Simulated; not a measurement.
# Y5B10, r2SCAN: a self-consistent calculation at fixed positions

Program: an electronic-structure code (development build), plane waves with its own PAW datasets. The cell is a slab in vacuum. It was generated, and needn't be a real material.

## Input

Lengths are in Å, energies in eV and positions fractional. Keys for the starting density, mixing and convergence are left out.

```yaml
crystal:
  lattice:
    - [3.842612, 0.0, 0.0]
    - [0.167985, -3.285785, 0.0]
    - [0.0, 0.0, 25.279192]
  atoms:
    - { symbol: "Y", position: [0.017284, 0.101876, 0.023658] }
    - { symbol: "Y", position: [0.961996, 0.563825, 0.137136] }
    - { symbol: "Y", position: [0.041784, 0.085404, 0.24862] }
    - { symbol: "Y", position: [0.06959, 0.611035, 0.356765] }
    - { symbol: "Y", position: [0.078489, 0.020248, 0.467736] }
    - { symbol: B, position: [0.488214, 0.612142, 0.054907] }
    - { symbol: B, position: [0.591884, 0.059483, 0.169974] }
    - { symbol: B, position: [0.520433, 0.56443, 0.287647] }
    - { symbol: B, position: [0.533224, 0.051222, 0.391367] }
    - { symbol: B, position: [0.527377, 0.563228, 0.500963] }
    - { symbol: B, position: [0.469556, 0.032836, 0.092069] }
    - { symbol: B, position: [0.523153, 0.539423, 0.197951] }
    - { symbol: B, position: [0.485575, 0.063523, 0.312954] }
    - { symbol: B, position: [0.558592, 0.499632, 0.421957] }
    - { symbol: B, position: [0.554447, 0.927869, 0.543905] }
kpoints:
  mp_grid: { grid: [5, 6, 1], shift: [0.5, 0.0, 0.0] }
magnetization:
  spin_polarized: false
scf:
  occupations: { method: fermi_dirac, width: 0.1132 }
  lower_state_search: "off"
hamiltonian:
  pseudopotentials: { kind: paw }
  xc: r2scan
basis:
  ecutwfc: 500
```

## Result

- Free energy: -20864.5884 eV per cell, -1390.9726 eV per atom (its zero depends on the PAW datasets)
- Energy extrapolated to zero smearing: -20864.4665 eV per cell
- Valence electrons: 85
- k-points at the start of the run: 16
- Spin: not polarised

Electrons near each atom are the smooth valence density's integral over a sphere (radii in Å: Y 1.40, B 1.15). The spheres may overlap, only waves up to 11 Å⁻¹ are summed, and the values aren't ionic charges.

| Atom | Electrons |
|---|---|
| Y 1 | 9.02 |
| Y 2 | 9.34 |
| Y 3 | 9.17 |
| Y 4 | 9.29 |
| Y 5 | 9.09 |
| B 6 | 2.94 |
| B 7 | 3.15 |
| B 8 | 3.05 |
| B 9 | 3.11 |
| B 10 | 2.96 |
| B 11 | 2.99 |
| B 12 | 3.03 |
| B 13 | 3.19 |
| B 14 | 3.06 |
| B 15 | 2.49 |

Long-wave Fourier components of the smooth valence density, as the integral over the cell of the density times exp(-iG·r), in electrons:

| h k l | d, Å | Re | Im |
|---|---|---|---|
| 0 0 1 | 25.279 | -4.44 | -47.5 |
| 0 0 2 | 12.640 | 7.60 | -1.03 |
| 0 0 3 | 8.426 | -2.21 | -12.9 |
| 0 0 4 | 6.320 | 6.03 | -2.83 |
| 0 0 5 | 5.056 | -1.34 | -4.63 |
| 0 0 6 | 4.213 | 7.39 | -1.70 |
| 1 0 0 | 3.838 | 13.4 | -4.14 |
| 1 0 1 | 3.794 | 1.91 | -4.86 |
| 1 0 -1 | 3.794 | 6.19 | 12.1 |
| 1 0 2 | 3.672 | 6.43 | -0.92 |
| 1 0 -2 | 3.672 | -4.17 | -1.66 |
| 0 0 7 | 3.611 | 1.41 | -4.68 |
| 1 0 3 | 3.493 | 1.44 | -6.96 |
| 1 0 -3 | 3.493 | 3.29 | -0.40 |

This state isn't known to be the ground state.
